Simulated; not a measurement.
# Mn2Sn, PBE: a self-consistent calculation at fixed positions

Program: an electronic-structure code (development build), plane waves with its own PAW datasets. The cell is a crystal's, with a point defect. It was generated, and needn't be a real material.

## Input

Lengths are in Å, energies in eV and positions fractional. Keys for the starting density, mixing and convergence are left out.

```yaml
crystal:
  lattice:
    - [-0.002996, 3.134477, 3.13057]
    - [3.158127, 0.005482, 3.122093]
    - [3.221459, 3.189331, -0.05785]
  atoms:
    - { symbol: Mn, position: [0.246825, 0.242931, 0.249394], spin: 4.5, spin_axis: [1.0, 0.0, 0.0] }
    - { symbol: Mn, position: [0.748128, 0.762629, 0.739645], spin: 4.5, spin_axis: [-0.5, 0.86602, 0.0] }
    - { symbol: Sn, position: [0.500566, 0.504779, 0.487734] }
kpoints:
  mp_grid: { grid: [5, 5, 5], shift: [0.0, 0.0, 0.0] }
magnetization:
  noncollinear: true
  spin_orbit: false
scf:
  occupations: { method: fermi_dirac }
hamiltonian:
  pseudopotentials: { kind: paw }
  xc: pbe
basis:
  ecutwfc: 420
```

## Result

- Free energy: -13820.5636 eV per cell, -4606.8545 eV per atom (its zero depends on the PAW datasets)
- Energy extrapolated to zero smearing: -13820.5443 eV per cell
- Valence electrons: 44
- k-points at the start of the run: 63
- Spin: spinor wavefunctions
- Total spin moment of the cell: about (0.0, 0.0, 0.0) μB

Electrons near each atom are the smooth valence density's integral over a sphere (radii in Å: Mn 1.40, Sn 1.40). The spheres may overlap, only waves up to 11 Å⁻¹ are summed, and the values aren't ionic charges. The spin moments are the program's own, under a smooth weight round each atom that overlaps its neighbours', so an atom can show some of a neighbour's spin and they needn't add up to the total.

| Atom | Electrons | Spin moment (x, y, z), μB |
|---|---|---|
| Mn 1 | 14.07 | 3.08, -1.78, 0.00 |
| Mn 2 | 14.07 | -3.08, 1.78, 0.00 |
| Sn 3 | 12.55 | 0.00, 0.00, 0.00 |

Long-wave Fourier components of the smooth valence density, as its integral over the cell times exp(-iG·r), in electrons:

| h k l | d, Å | Re | Im |
|---|---|---|---|
| 0 0 1 | 3.726 | -10.3 | -0.77 |
| 1 0 0 | 3.641 | -9.37 | 0.04 |
| 1 1 1 | 3.637 | -10.3 | -0.44 |
| 0 1 0 | 3.629 | -8.01 | 0.26 |
| 0 1 1 | 3.190 | -12.8 | 0.05 |
| 1 0 1 | 3.159 | -12.7 | -0.44 |
| 1 1 0 | 3.155 | -12.7 | -0.26 |
| 1 0 -1 | 2.267 | 22.9 | -0.80 |
| 1 1 2 | 2.266 | 22.9 | 1.87 |
| 0 1 -1 | 2.249 | 22.7 | -1.51 |
| 1 -1 0 | 2.224 | 22.5 | 0.71 |
| 1 2 1 | 2.220 | 22.4 | 0.33 |
| 2 1 1 | 2.215 | 22.4 | 1.04 |
| 0 1 2 | 1.944 | -4.89 | -0.61 |

This state isn't known to be the ground state.
